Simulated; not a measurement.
# TmB2Ni3, PBE: a self-consistent calculation at fixed positions

Program: an electronic-structure code (development build), plane waves with its own PAW datasets. The cell is a known structure type with other elements put in, at an estimated volume. It was generated, and needn't be a real material.

## Input

Lengths are in Å, energies in eV and positions fractional. Keys for the starting density, mixing and convergence are left out.

```yaml
crystal:
  lattice:
    - [2.504315, 4.337597, 0.0]
    - [-2.504315, 4.337597, 0.0]
    - [0.0, 0.0, 3.029664]
  atoms:
    - { symbol: Tm, position: [0.0, 0.0, 0.0] }
    - { symbol: B, position: [0.3333, 0.3334, 0.0] }
    - { symbol: B, position: [0.6666, 0.6667, 0.0] }
    - { symbol: Ni, position: [0.5, 0.5, 0.5] }
    - { symbol: Ni, position: [0.5, 0.0, 0.5] }
    - { symbol: Ni, position: [0.0, 0.5, 0.5] }
kpoints:
  mp_grid: { grid: [4, 4, 6], shift: [0.0, 0.0, 0.0] }
magnetization:
  spin_polarized: false
scf:
  occupations: { method: gaussian, width: 0.1254 }
  lower_state_search: "off"
hamiltonian:
  pseudopotentials: { kind: paw }
  xc: pbe
basis:
  ecutwfc: 420
```

## Result

- Free energy: -30744.6066 eV per cell, -5124.1011 eV per atom (its zero depends on the PAW datasets)
- Energy extrapolated to zero smearing: -30744.5352 eV per cell
- Valence electrons: 83
- k-points at the start of the run: 28
- Spin: not polarised

Electrons near each atom are the smooth valence density's integral over a sphere (radii in Å: Tm 1.40, B 1.15, Ni 1.38). The spheres may overlap, only waves up to 11 Å⁻¹ are summed, and the values aren't ionic charges.

| Atom | Electrons |
|---|---|
| Tm 1 | 20.99 |
| B 2 | 2.92 |
| B 3 | 2.92 |
| Ni 4 | 18.26 |
| Ni 5 | 18.26 |
| Ni 6 | 18.26 |

Long-wave Fourier components of the smooth valence density, as its integral over the cell times exp(-iG·r), in electrons:

| h k l | d, Å | Re | Im |
|---|---|---|---|
| 0 1 0 | 4.338 | 1.07 | 0.00 |
| 1 0 0 | 4.338 | 1.07 | 0.00 |
| 1 1 0 | 4.338 | 1.07 | 0.00 |
| 0 0 1 | 3.030 | -22.3 | 0.00 |
| 1 -1 0 | 2.504 | 3.53 | 0.00 |
| 1 2 0 | 2.504 | 3.53 | 0.00 |
| 2 1 0 | 2.504 | 3.53 | 0.00 |
| 0 1 1 | 2.484 | 25.3 | 0.00 |
| 0 1 -1 | 2.484 | 25.3 | 0.00 |
| 1 0 1 | 2.484 | 25.3 | 0.00 |
| 1 0 -1 | 2.484 | 25.3 | 0.00 |
| 1 1 1 | 2.484 | 25.3 | 0.00 |
| 1 1 -1 | 2.484 | 25.3 | 0.00 |
| 0 2 0 | 2.169 | 45.2 | 0.00 |

This state isn't known to be the ground state.
